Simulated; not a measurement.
# HgBCe3, PBE: a self-consistent calculation at fixed positions

Program: an electronic-structure code (development build), plane waves with its own PAW datasets. The cell is a known structure type with other elements put in, then strained and with its atoms displaced. It was generated, and needn't be a real material.

## Input

Lengths are in Å, energies in eV and positions fractional. Keys for the starting density, mixing and convergence are left out.

```yaml
crystal:
  lattice:
    - [5.086807, 0.178538, -0.080302]
    - [0.178538, 5.057555, 0.043987]
    - [-0.080302, 0.043987, 5.035248]
  atoms:
    - { symbol: Hg, position: [0.988664, 0.034782, 0.997838] }
    - { symbol: B, position: [0.505526, 0.516074, 0.546283] }
    - { symbol: Ce, position: [0.959632, 0.48716, 0.476954] }
    - { symbol: Ce, position: [0.499851, 0.026385, 0.482776] }
    - { symbol: Ce, position: [0.514026, 0.509196, 0.002883] }
kpoints:
  mp_grid: { grid: [4, 4, 4], shift: [0.0, 0.5, 0.0] }
magnetization:
  spin_polarized: false
scf:
  occupations: { method: fermi_dirac }
  lower_state_search: "off"
hamiltonian:
  pseudopotentials: { kind: paw }
  xc: pbe
basis:
  ecutwfc: 420
```

## Result

- Free energy: -33696.2817 eV per cell, -6739.2563 eV per atom (its zero depends on the PAW datasets)
- Energy extrapolated to zero smearing: -33696.0290 eV per cell
- Valence electrons: 59
- k-points at the start of the run: 32
- Spin: not polarised

Electrons near each atom are the smooth valence density's integral over a sphere (radii in Å: Hg 1.40, B 1.15, Ce 1.40). The spheres may overlap, only waves up to 11 Å⁻¹ are summed, and the values aren't ionic charges.

| Atom | Electrons |
|---|---|
| Hg 1 | 18.58 |
| B 2 | 2.98 |
| Ce 3 | 9.47 |
| Ce 4 | 9.42 |
| Ce 5 | 9.49 |

Long-wave Fourier components of the smooth valence density, as its integral over the cell times exp(-iG·r), in electrons:

| h k l | d, Å | Re | Im |
|---|---|---|---|
| 1 0 0 | 5.075 | 5.75 | 4.16 |
| 0 1 0 | 5.048 | 5.57 | -4.97 |
| 0 0 1 | 5.033 | 6.28 | -1.27 |
| 1 1 0 | 3.713 | 10.6 | -4.36 |
| 1 0 -1 | 3.634 | 10.2 | 0.43 |
| 0 1 1 | 3.598 | 9.73 | -1.54 |
| 0 1 -1 | 3.530 | 10.0 | -1.44 |
| 1 0 1 | 3.517 | 10.5 | -0.48 |
| 1 -1 0 | 3.459 | 9.76 | 1.94 |
| 1 1 -1 | 3.002 | 24.2 | -3.18 |
| 1 1 1 | 2.974 | 23.8 | 0.10 |
| 1 -1 -1 | 2.899 | 23.2 | 3.17 |
| 1 -1 1 | 2.804 | 21.6 | 6.05 |
| 2 0 0 | 2.538 | 20.8 | 2.28 |

This state isn't known to be the ground state.
